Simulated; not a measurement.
# Cd3, r2SCAN: a self-consistent calculation at fixed positions

Program: an electronic-structure code (development build), plane waves with its own PAW datasets. The cell is a known structure type with other elements put in, at an estimated volume. It was generated, and needn't be a real material.

## Input

Lengths are in Å, energies in eV and positions fractional. Keys for the starting density, mixing and convergence are left out.

```yaml
crystal:
  lattice:
    - [4.307681, 0.0, 0.0]
    - [-2.153836, 3.730563, 0.0]
    - [0.0, 0.0, 4.895481]
  atoms:
    - { symbol: Cd, position: [0.217, 0.0, 0.16667] }
    - { symbol: Cd, position: [0.0, 0.217, 0.83334] }
    - { symbol: Cd, position: [0.783, 0.783, 0.5] }
kpoints:
  mp_grid: { grid: [5, 5, 4], shift: [0.0, 0.0, 0.0] }
magnetization:
  spin_polarized: false
scf:
  occupations: { method: fermi_dirac }
  lower_state_search: "off"
hamiltonian:
  pseudopotentials: { kind: paw }
  xc: r2scan
basis:
  ecutwfc: 500
```

## Result

- Free energy: -24800.9536 eV per cell, -8266.9845 eV per atom (its zero depends on the PAW datasets)
- Energy extrapolated to zero smearing: -24800.9389 eV per cell
- Valence electrons: 60
- k-points at the start of the run: 17
- Spin: not polarised

Electrons near each atom are the smooth valence density's integral over a sphere (radii in Å: Cd 1.40). The spheres may overlap, only waves up to 11 Å⁻¹ are summed, and the values aren't ionic charges.

| Atom | Electrons |
|---|---|
| Cd 1 | 19.07 |
| Cd 2 | 19.07 |
| Cd 3 | 19.07 |

Long-wave Fourier components of the smooth valence density, as its integral over the cell times exp(-iG·r), in electrons:

| h k l | d, Å | Re | Im |
|---|---|---|---|
| 0 1 0 | 3.731 | 21.6 | 0.00 |
| 1 0 0 | 3.731 | 21.6 | 0.00 |
| 1 -1 0 | 3.731 | 21.6 | 0.00 |
| 0 1 1 | 2.967 | 16.6 | -28.7 |
| 0 1 -1 | 2.967 | -6.03 | -10.4 |
| 1 0 1 | 2.967 | -6.03 | -10.4 |
| 1 0 -1 | 2.967 | 16.6 | -28.7 |
| 1 -1 1 | 2.967 | -33.1 | 0.00 |
| 1 -1 -1 | 2.967 | 12.1 | 0.00 |
| 1 1 0 | 2.154 | -4.99 | -15.6 |
| 1 -2 0 | 2.154 | -4.99 | -15.6 |
| 2 -1 0 | 2.154 | -4.99 | 15.6 |
| 0 1 2 | 2.046 | 4.26 | 7.38 |
| 0 1 -2 | 2.046 | -11.8 | 20.5 |

This state isn't known to be the ground state.
